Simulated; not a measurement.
# Bi4Mg4S4, PBE: a self-consistent calculation at fixed positions

Program: an electronic-structure code (development build), plane waves with its own PAW datasets. The cell is a known structure type with other elements put in, then strained and with its atoms displaced. It was generated, and needn't be a real material.

## Input

Lengths are in Å, energies in eV and positions fractional. Keys for the starting density, mixing and convergence are left out.

```yaml
crystal:
  lattice:
    - [7.156728, -0.052865, 0.027186]
    - [-0.067764, 9.195385, -0.021929]
    - [0.014123, -0.008887, 3.794345]
  atoms:
    - { symbol: Bi, position: [0.122008, 0.128915, 0.19457] }
    - { symbol: Bi, position: [0.865636, 0.858509, 0.809077] }
    - { symbol: Bi, position: [0.644254, 0.364926, 0.184552] }
    - { symbol: Bi, position: [0.352461, 0.61312, 0.786009] }
    - { symbol: Mg, position: [0.497975, 0.786474, 0.210889] }
    - { symbol: Mg, position: [0.493871, 0.209241, 0.805212] }
    - { symbol: Mg, position: [0.001335, 0.708921, 0.289872] }
    - { symbol: Mg, position: [0.985763, 0.292258, 0.741961] }
    - { symbol: S, position: [0.769458, 0.053305, 0.258507] }
    - { symbol: S, position: [0.213896, 0.947193, 0.701356] }
    - { symbol: S, position: [0.283423, 0.473015, 0.259594] }
    - { symbol: S, position: [0.765367, 0.556817, 0.708072] }
kpoints:
  mp_grid: { grid: [3, 2, 5], shift: [0.0, 0.5, 0.5] }
magnetization:
  spin_polarized: false
scf:
  occupations: { method: fermi_dirac }
  lower_state_search: "off"
hamiltonian:
  pseudopotentials: { kind: paw }
  xc: pbe
basis:
  ecutwfc: 420
```

## Result

- Free energy: -60881.6832 eV per cell, -5073.4736 eV per atom (its zero depends on the PAW datasets)
- Energy extrapolated to zero smearing: -60881.5951 eV per cell
- Valence electrons: 124
- k-points at the start of the run: 15
- Spin: not polarised

Electrons near each atom are the smooth valence density's integral over a sphere (radii in Å: Bi 1.40, Mg 1.40, S 1.32). The spheres may overlap, only waves up to 11 Å⁻¹ are summed, and the values aren't ionic charges.

| Atom | Electrons |
|---|---|
| Bi 1 | 13.06 |
| Bi 2 | 13.09 |
| Bi 3 | 13.06 |
| Bi 4 | 13.26 |
| Mg 5 | 9.03 |
| Mg 6 | 9.20 |
| Mg 7 | 9.17 |
| Mg 8 | 9.09 |
| S 9 | 5.37 |
| S 10 | 5.38 |
| S 11 | 5.62 |
| S 12 | 5.34 |

Long-wave Fourier components of the smooth valence density, as its integral over the cell times exp(-iG·r), in electrons:

| h k l | d, Å | Re | Im |
|---|---|---|---|
| 0 1 0 | 9.195 | -1.91 | 0.42 |
| 1 0 0 | 7.156 | 3.42 | 1.05 |
| 1 -1 0 | 5.688 | 13.5 | -0.47 |
| 1 1 0 | 5.607 | 16.6 | 2.15 |
| 0 2 0 | 4.597 | -18.0 | -1.84 |
| 1 -2 0 | 3.894 | 21.3 | -3.43 |
| 1 2 0 | 3.842 | -23.1 | -4.76 |
| 0 0 1 | 3.794 | 12.8 | 0.26 |
| 2 0 0 | 3.578 | 11.9 | 3.24 |
| 0 1 -1 | 3.513 | 2.39 | -2.10 |
| 0 1 1 | 3.502 | 1.25 | -5.44 |
| 1 0 1 | 3.363 | -5.16 | 2.42 |
| 2 -1 0 | 3.351 | 25.5 | -2.45 |
| 1 0 -1 | 3.342 | -6.63 | 0.51 |

This state isn't known to be the ground state.
